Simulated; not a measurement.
# Cu4Bi4O12, PBE +U: a self-consistent calculation at fixed positions

Program: an electronic-structure code (development build), plane waves with its own PAW datasets. The cell is a known structure type with other elements put in, at an estimated volume. It was generated, and needn't be a real material.

## Input

Lengths are in Å, energies in eV and positions fractional. Keys for the starting density, mixing and convergence are left out.

```yaml
crystal:
  lattice:
    - [3.99689934, 3.99689934, 7.99379868]
    - [-3.99689934, 3.99689934, 0.0]
    - [3.99689934, 3.99689934, 0.0]
  atoms:
    - { symbol: Cu, position: [0.25, 0.0, 0.25] }
    - { symbol: Cu, position: [0.75, 0.5, 0.25] }
    - { symbol: Cu, position: [0.25, 0.5, 0.75] }
    - { symbol: Cu, position: [0.75, 0.0, 0.75] }
    - { symbol: Bi, position: [0.0, 0.0, 0.0] }
    - { symbol: Bi, position: [0.5, 0.5, 0.0] }
    - { symbol: Bi, position: [0.0, 0.5, 0.5] }
    - { symbol: Bi, position: [0.5, 0.0, 0.5] }
    - { symbol: O, position: [0.0, 0.7393, 0.2607] }
    - { symbol: O, position: [0.5, 0.2393, 0.2607] }
    - { symbol: O, position: [0.0, 0.2607, 0.2607] }
    - { symbol: O, position: [0.5, 0.7607, 0.2607] }
    - { symbol: O, position: [0.0, 0.2607, 0.7393] }
    - { symbol: O, position: [0.5, 0.7607, 0.7393] }
    - { symbol: O, position: [0.0, 0.7393, 0.7393] }
    - { symbol: O, position: [0.5, 0.2393, 0.7393] }
    - { symbol: O, position: [0.2607, 0.0, 0.7393] }
    - { symbol: O, position: [0.7607, 0.5, 0.7393] }
    - { symbol: O, position: [0.2393, 0.5, 0.2607] }
    - { symbol: O, position: [0.7393, 0.0, 0.2607] }
kpoints:
  mp_grid: { grid: [3, 3, 4], shift: [0.0, 0.5, 0.0] }
magnetization:
  spin_polarized: true
scf:
  occupations: { method: gaussian, width: 0.2541 }
hamiltonian:
  pseudopotentials: { kind: paw }
  xc: pbe
  hubbard:
    projectors: all-electron-ortho-atomic
    sites: [{ species: Cu, l: d, u_eff: 3.91 }]
basis:
  ecutwfc: 420
```

## Result

- Free energy: -82864.2976 eV per cell, -4143.2149 eV per atom (its zero depends on the PAW datasets)
- Energy extrapolated to zero smearing: -82864.1944 eV per cell
- Valence electrons: 208
- k-points at the start of the run: 14
- Spin: collinear, with every site's spin moment under 0.01 μB

Electrons near each atom are the smooth valence density's integral over a sphere (radii in Å: Cu 1.40, Bi 1.40, O 0.95). The spheres may overlap, only waves up to 11 Å⁻¹ are summed, and the values aren't ionic charges.

| Atom | Electrons |
|---|---|
| Cu 1 | 17.75 |
| Cu 2 | 17.75 |
| Cu 3 | 17.75 |
| Cu 4 | 17.75 |
| Bi 5 | 13.14 |
| Bi 6 | 13.14 |
| Bi 7 | 14.29 |
| Bi 8 | 14.29 |
| O 9 | 5.77 |
| O 10 | 5.77 |
| O 11 | 5.77 |
| O 12 | 5.77 |
| O 13 | 5.77 |
| O 14 | 5.77 |
| O 15 | 5.77 |
| O 16 | 5.77 |
| O 17 | 5.77 |
| O 18 | 5.77 |
| O 19 | 5.77 |
| O 20 | 5.77 |

Long-wave Fourier components of the smooth valence density, as its integral over the cell times exp(-iG·r), in electrons:

| h k l | d, Å | Re | Im |
|---|---|---|---|
| 0 0 1 | 4.615 | -4.35 | 0.00 |
| 2 0 1 | 4.615 | -4.35 | 0.00 |
| 1 1 0 | 4.615 | -4.35 | 0.00 |
| 1 -1 0 | 4.615 | -4.35 | 0.00 |
| 1 -1 1 | 3.997 | -4.21 | 0.00 |
| 1 1 1 | 3.997 | -4.21 | 0.00 |
| 2 0 0 | 3.997 | -4.22 | 0.00 |
| 2 0 2 | 2.826 | 68.8 | 0.00 |
| 0 2 0 | 2.826 | 68.8 | 0.00 |
| 1 1 -1 | 2.826 | 68.8 | 0.00 |
| 1 -1 -1 | 2.826 | 68.8 | 0.00 |
| 3 1 1 | 2.826 | 68.8 | 0.00 |
| 3 -1 1 | 2.826 | 68.8 | 0.00 |
| 0 2 -1 | 2.410 | 1.03 | 0.00 |

This state isn't known to be the ground state.
